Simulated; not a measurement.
# Yb2Br2O2, a composed functional: a self-consistent calculation at fixed positions

Program: an electronic-structure code (development build), plane waves with its own PAW datasets. The cell is a known structure type with other elements put in, at an estimated volume. It was generated, and needn't be a real material.

## Input

Lengths are in Å, energies in eV and positions fractional. Keys for the starting density, mixing and convergence are left out.

```yaml
crystal:
  lattice:
    - [3.894964, 0.0, 0.0]
    - [0.0, 3.894964, 0.0]
    - [0.0, 0.0, 7.476923]
  atoms:
    - { symbol: Yb, position: [0.0, 0.5, 0.1789], spin: 1.0 }
    - { symbol: Yb, position: [0.5, 0.0, 0.8211], spin: 1.0 }
    - { symbol: Br, position: [0.0, 0.5, 0.6183] }
    - { symbol: Br, position: [0.5, 0.0, 0.3817] }
    - { symbol: O, position: [0.0, 0.0, 0.0] }
    - { symbol: O, position: [0.5, 0.5, 0.0] }
kpoints:
  mp_grid: { grid: [5, 5, 3], shift: [0, 0, 0] }
magnetization:
  spin_polarized: true
scf:
  occupations: { method: fermi_dirac }
hamiltonian:
  pseudopotentials: { kind: paw }
  xc: { preset: r2scan0, exx: 0.188 }
basis:
  ecutwfc: 500
```

## Result

- Free energy: -34336.3987 eV per cell, -5722.7331 eV per atom (its zero depends on the PAW datasets)
- Energy extrapolated to zero smearing: -34336.3987 eV per cell
- Valence electrons: 74
- k-points at the start of the run: 12
- Spin: collinear
- Total spin moment of the cell: about 2.0 μB

Electrons near each atom are the smooth valence density's integral over a sphere (radii in Å: Yb 1.40, Br 1.40, O 0.95). The spheres may overlap, only waves up to 11 Å⁻¹ are summed, and the values aren't ionic charges. The spin moments are the program's own, from other spheres that don't overlap.

| Atom | Electrons | Spin moment, μB |
|---|---|---|
| Yb 1 | 21.70 | 0.97 |
| Yb 2 | 21.70 | 0.97 |
| Br 3 | 6.19 | 0.00 |
| Br 4 | 6.19 | 0.00 |
| O 5 | 5.70 | 0.02 |
| O 6 | 5.70 | 0.02 |

Long-wave Fourier components of the smooth valence density, as its integral over the cell times exp(-iG·r), in electrons:

| h k l | d, Å | Re | Im |
|---|---|---|---|
| 0 0 1 | 7.477 | 21.9 | 0.00 |
| 0 0 2 | 3.739 | -11.6 | 0.00 |
| 0 1 1 | 3.454 | 0.00 | 26.5 |
| 0 1 -1 | 3.454 | 0.00 | -26.5 |
| 1 0 1 | 3.454 | 0.00 | -26.5 |
| 1 0 -1 | 3.454 | 0.00 | 26.5 |
| 1 1 0 | 2.754 | -26.9 | 0.00 |
| 1 -1 0 | 2.754 | -26.9 | 0.00 |
| 0 1 2 | 2.697 | 0.00 | 28.3 |
| 0 1 -2 | 2.697 | 0.00 | -28.3 |
| 1 0 2 | 2.697 | 0.00 | -28.3 |
| 1 0 -2 | 2.697 | 0.00 | 28.3 |
| 1 1 1 | 2.584 | -1.45 | 0.00 |
| 1 1 -1 | 2.584 | -1.45 | 0.00 |

This state isn't known to be the ground state.
